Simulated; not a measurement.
# Sc2Si2Zn2, a composed functional: a self-consistent calculation at fixed positions

Program: an electronic-structure code (development build), plane waves with its own PAW datasets. The cell is a known structure type with other elements put in, then strained and with its atoms displaced. It was generated, and needn't be a real material.

## Input

Lengths are in Å, energies in eV and positions fractional. Keys for the starting density, mixing and convergence are left out.

```yaml
crystal:
  lattice:
    - [1.996523, 3.433577, -0.066501]
    - [-1.961481, 3.413346, -0.041011]
    - [-0.056263, -0.137005, 8.920882]
  atoms:
    - { symbol: Sc, position: [0.01229, 0.027135, 0.003349] }
    - { symbol: Sc, position: [0.972971, 0.018966, 0.508896] }
    - { symbol: Si, position: [0.328683, 0.340046, 0.246713] }
    - { symbol: Si, position: [0.694647, 0.638746, 0.750678] }
    - { symbol: Zn, position: [0.322916, 0.337122, 0.750199] }
    - { symbol: Zn, position: [0.668101, 0.639777, 0.250511] }
kpoints:
  mp_grid: { grid: [5, 5, 2], shift: [0.5, 0.0, 0.5] }
magnetization:
  spin_polarized: false
scf:
  occupations: { method: fermi_dirac }
  lower_state_search: "off"
hamiltonian:
  pseudopotentials: { kind: paw }
  xc: { exchange: r2scan, correlation: pbesol }
basis:
  ecutwfc: 500
```

## Result

- Free energy: -12233.7229 eV per cell, -2038.9538 eV per atom (its zero depends on the PAW datasets)
- Energy extrapolated to zero smearing: -12233.6576 eV per cell
- Valence electrons: 54
- k-points at the start of the run: 25
- Spin: not polarised

Electrons near each atom are the smooth valence density's integral over a sphere (radii in Å: Sc 1.40, Si 1.40, Zn 1.40). The spheres may overlap, only waves up to 11 Å⁻¹ are summed, and the values aren't ionic charges.

| Atom | Electrons |
|---|---|
| Sc 1 | 9.23 |
| Sc 2 | 9.22 |
| Si 3 | 3.55 |
| Si 4 | 3.58 |
| Zn 5 | 11.75 |
| Zn 6 | 11.74 |

Long-wave Fourier components of the smooth valence density, as its integral over the cell times exp(-iG·r), in electrons:

| h k l | d, Å | Re | Im |
|---|---|---|---|
| 0 0 1 | 8.917 | 0.08 | 0.35 |
| 0 0 2 | 4.459 | -8.56 | -1.26 |
| 1 0 0 | 3.441 | 3.92 | 0.50 |
| 1 1 0 | 3.422 | 3.90 | -2.17 |
| 0 1 0 | 3.411 | 1.22 | -2.91 |
| 1 0 -1 | 3.239 | -13.0 | -2.58 |
| 1 1 -1 | 3.228 | 13.2 | -0.55 |
| 0 1 -1 | 3.191 | -12.2 | -1.50 |
| 1 0 1 | 3.182 | 13.1 | -0.84 |
| 0 1 1 | 3.181 | 12.1 | 0.72 |
| 1 1 1 | 3.162 | -13.5 | -3.25 |
| 0 0 3 | 2.972 | 0.04 | 0.66 |
| 1 0 -2 | 2.760 | 19.6 | 1.60 |
| 1 1 -2 | 2.756 | 19.3 | 0.49 |

This state isn't known to be the ground state.
